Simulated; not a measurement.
# Ru3NiF6, r2SCAN: a self-consistent calculation at fixed positions

Program: an electronic-structure code (development build), plane waves with its own PAW datasets. The cell is a known structure type with other elements put in, at an estimated volume. It was generated, and needn't be a real material.

## Input

Lengths are in Å, energies in eV and positions fractional. Keys for the starting density, mixing and convergence are left out.

```yaml
crystal:
  lattice:
    - [0.0, 3.72638479, 3.72638479]
    - [3.72638479, 0.0, 3.72638479]
    - [3.72638479, 3.72638479, 0.0]
  atoms:
    - { symbol: Ru, position: [0.25, 0.25, 0.25] }
    - { symbol: Ru, position: [0.75, 0.75, 0.75] }
    - { symbol: Ru, position: [0.0, 0.0, 0.0] }
    - { symbol: Ni, position: [0.5, 0.5, 0.5] }
    - { symbol: F, position: [0.3076, 0.6924, 0.3076] }
    - { symbol: F, position: [0.3076, 0.6924, 0.6924] }
    - { symbol: F, position: [0.6924, 0.3076, 0.6924] }
    - { symbol: F, position: [0.6924, 0.3076, 0.3076] }
    - { symbol: F, position: [0.3076, 0.3076, 0.6924] }
    - { symbol: F, position: [0.6924, 0.6924, 0.3076] }
kpoints:
  mp_grid: { grid: [4, 4, 4], shift: [0.0, 0.0, 0.0] }
magnetization:
  spin_polarized: false
scf:
  occupations: { method: fermi_dirac, width: 0.0285 }
  lower_state_search: "off"
hamiltonian:
  pseudopotentials: { kind: paw }
  xc: r2scan
basis:
  ecutwfc: 500
```

## Result

- Free energy: -28339.7693 eV per cell, -2833.9769 eV per atom (its zero depends on the PAW datasets)
- Energy extrapolated to zero smearing: -28339.7443 eV per cell
- Valence electrons: 108
- k-points at the start of the run: 8
- Spin: not polarised

Electrons near each atom are the smooth valence density's integral over a sphere (radii in Å: Ru 1.40, Ni 1.38, F 0.96). The spheres may overlap, only waves up to 11 Å⁻¹ are summed, and the values aren't ionic charges.

| Atom | Electrons |
|---|---|
| Ru 1 | 14.68 |
| Ru 2 | 14.68 |
| Ru 3 | 14.79 |
| Ni 4 | 31.04 |
| F 5 | 7.27 |
| F 6 | 7.27 |
| F 7 | 7.27 |
| F 8 | 7.27 |
| F 9 | 7.27 |
| F 10 | 7.27 |

Long-wave Fourier components of the smooth valence density, as its integral over the cell times exp(-iG·r), in electrons:

| h k l | d, Å | Re | Im |
|---|---|---|---|
| 0 0 1 | 4.303 | -16.0 | 0.00 |
| 0 1 0 | 4.303 | -16.0 | 0.00 |
| 1 0 0 | 4.303 | -16.0 | 0.00 |
| 1 1 1 | 4.303 | -16.0 | 0.00 |
| 0 1 1 | 3.726 | 17.9 | 0.00 |
| 1 0 1 | 3.726 | 17.9 | 0.00 |
| 1 1 0 | 3.726 | 17.9 | 0.00 |
| 0 1 -1 | 2.635 | 33.1 | 0.00 |
| 1 0 -1 | 2.635 | 33.1 | 0.00 |
| 1 1 2 | 2.635 | 33.1 | 0.00 |
| 1 2 1 | 2.635 | 33.1 | 0.00 |
| 1 -1 0 | 2.635 | 33.1 | 0.00 |
| 2 1 1 | 2.635 | 33.1 | 0.00 |
| 0 1 2 | 2.247 | -2.78 | 0.00 |

This state isn't known to be the ground state.
